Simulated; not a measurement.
# VC, r2SCAN: a self-consistent calculation at fixed positions

Program: an electronic-structure code (development build), plane waves with its own PAW datasets. The cell matches entry 1011321 of the Crystallography Open Database, at 1.025 times its volume per atom.

## Input

Lengths are in Å, energies in eV and positions fractional. Keys for the starting density, mixing and convergence are left out.

```yaml
crystal:
  lattice:
    - [0.0, 2.16792576, 2.16792576]
    - [2.16792576, 0.0, 2.16792576]
    - [2.16792576, 2.16792576, 0.0]
  atoms:
    - { symbol: V, position: [0.0, 0.0, 0.0] }
    - { symbol: C, position: [0.5, 0.5, 0.5] }
kpoints:
  mp_grid: { grid: [7, 7, 7], shift: [0.0, 0.0, 0.0] }
magnetization:
  spin_polarized: false
scf:
  occupations: { method: fermi_dirac }
  lower_state_search: "off"
hamiltonian:
  pseudopotentials: { kind: paw }
  xc: r2scan
basis:
  ecutwfc: 500
```

## Result

- Free energy: -3169.5232 eV per cell, -1584.7616 eV per atom (its zero depends on the PAW datasets)
- Energy extrapolated to zero smearing: -3169.4980 eV per cell
- Valence electrons: 17
- k-points at the start of the run: 20
- Spin: not polarised

Electrons near each atom are the smooth valence density's integral over a sphere (radii in Å: V 1.40, C 1.06). The spheres may overlap, only waves up to 11 Å⁻¹ are summed, and the values aren't ionic charges.

| Atom | Electrons |
|---|---|
| V 1 | 12.55 |
| C 2 | 3.86 |

Long-wave Fourier components of the smooth valence density, as its integral over the cell times exp(-iG·r), in electrons:

| h k l | d, Å | Re | Im |
|---|---|---|---|
| 0 0 1 | 2.503 | 5.24 | 0.00 |
| 0 1 0 | 2.503 | 5.24 | 0.00 |
| 1 0 0 | 2.503 | 5.24 | 0.00 |
| 1 1 1 | 2.503 | 5.24 | 0.00 |
| 0 1 1 | 2.168 | 7.62 | 0.00 |
| 1 0 1 | 2.168 | 7.62 | 0.00 |
| 1 1 0 | 2.168 | 7.62 | 0.00 |
| 1 2 1 | 1.533 | 4.31 | 0.00 |
| 2 1 1 | 1.533 | 4.31 | 0.00 |
| 0 1 -1 | 1.533 | 4.31 | 0.00 |
| 1 0 -1 | 1.533 | 4.31 | 0.00 |
| 1 1 2 | 1.533 | 4.31 | 0.00 |
| 1 -1 0 | 1.533 | 4.31 | 0.00 |
| 0 1 2 | 1.307 | 2.63 | 0.00 |

This state isn't known to be the ground state.
